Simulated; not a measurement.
# Bi2O4Cl2Sr2, HSE06: a self-consistent calculation at fixed positions

Program: an electronic-structure code (development build), plane waves with its own PAW datasets. The cell is a known structure type with other elements put in, then strained and with its atoms displaced. It was generated, and needn't be a real material.

## Input

Lengths are in Å, energies in eV and positions fractional. Keys for the starting density, mixing and convergence are left out.

```yaml
crystal:
  lattice:
    - [5.66677, -0.098033, 0.054735]
    - [2.942376, -6.441581, -0.132741]
    - [-0.053581, -0.140975, -5.580554]
  atoms:
    - { symbol: Bi, position: [0.064289, 0.845361, 0.78611] }
    - { symbol: Bi, position: [0.840792, 0.164271, 0.247639] }
    - { symbol: O, position: [0.237063, 0.999546, 0.04788] }
    - { symbol: O, position: [0.764907, 0.964996, 0.591559] }
    - { symbol: O, position: [0.704007, 0.001738, 0.953441] }
    - { symbol: O, position: [0.196889, 0.020459, 0.471334] }
    - { symbol: Cl, position: [0.749768, 0.46702, 0.777642] }
    - { symbol: Cl, position: [0.259108, 0.487435, 0.273896] }
    - { symbol: Sr, position: [0.384044, 0.216768, 0.723898] }
    - { symbol: Sr, position: [0.634539, 0.803672, 0.288868] }
kpoints:
  mp_grid: { grid: [2, 2, 2], shift: [0, 0, 0] }
magnetization:
  spin_polarized: false
scf:
  occupations: { method: fermi_dirac, width: 0.0762 }
hamiltonian:
  pseudopotentials: { kind: paw }
  xc: hse06
basis:
  ecutwfc: 420
```

## Result

The hybrid ran on the mesh above. Its free energy and density were then corrected to a 4×3×3 mesh, by adding the change that a PBE run showed between the two meshes.

- Free energy: -36328.7195 eV per cell, -3632.8720 eV per atom (its zero depends on the PAW datasets)
- Valence electrons: 88
- k-points at the start of the run: 8
- Spin: not polarised

Electrons near each atom are the smooth valence density's integral over a sphere (radii in Å: Bi 1.40, O 0.95, Cl 1.28, Sr 1.40). The spheres may overlap, only waves up to 11 Å⁻¹ are summed, and the values aren't ionic charges.

| Atom | Electrons |
|---|---|
| Bi 1 | 13.17 |
| Bi 2 | 12.65 |
| O 3 | 5.62 |
| O 4 | 5.91 |
| O 5 | 5.77 |
| O 6 | 5.66 |
| Cl 7 | 6.22 |
| Cl 8 | 6.24 |
| Sr 9 | 8.21 |
| Sr 10 | 8.11 |

Long-wave Fourier components of the smooth valence density, as its integral over the cell times exp(-iG·r), in electrons:

| h k l | d, Å | Re | Im |
|---|---|---|---|
| 0 1 0 | 6.383 | 28.7 | -1.96 |
| 0 0 1 | 5.574 | 0.47 | 1.91 |
| 1 1 0 | 5.246 | 9.13 | 7.33 |
| 1 0 0 | 5.111 | 7.37 | 5.54 |
| 0 1 1 | 4.309 | -4.13 | 2.47 |
| 0 1 -1 | 4.097 | 6.40 | -0.60 |
| 1 0 -1 | 3.842 | -3.57 | -1.96 |
| 1 1 1 | 3.824 | -5.60 | -0.98 |
| 1 1 -1 | 3.817 | 11.3 | 1.27 |
| 1 0 1 | 3.696 | 4.73 | 3.14 |
| 1 2 0 | 3.461 | 3.48 | -0.15 |
| 1 -1 0 | 3.346 | 5.07 | -0.63 |
| 0 2 0 | 3.192 | 10.0 | 4.43 |
| 1 2 1 | 2.979 | -35.9 | -1.13 |

This state isn't known to be the ground state.
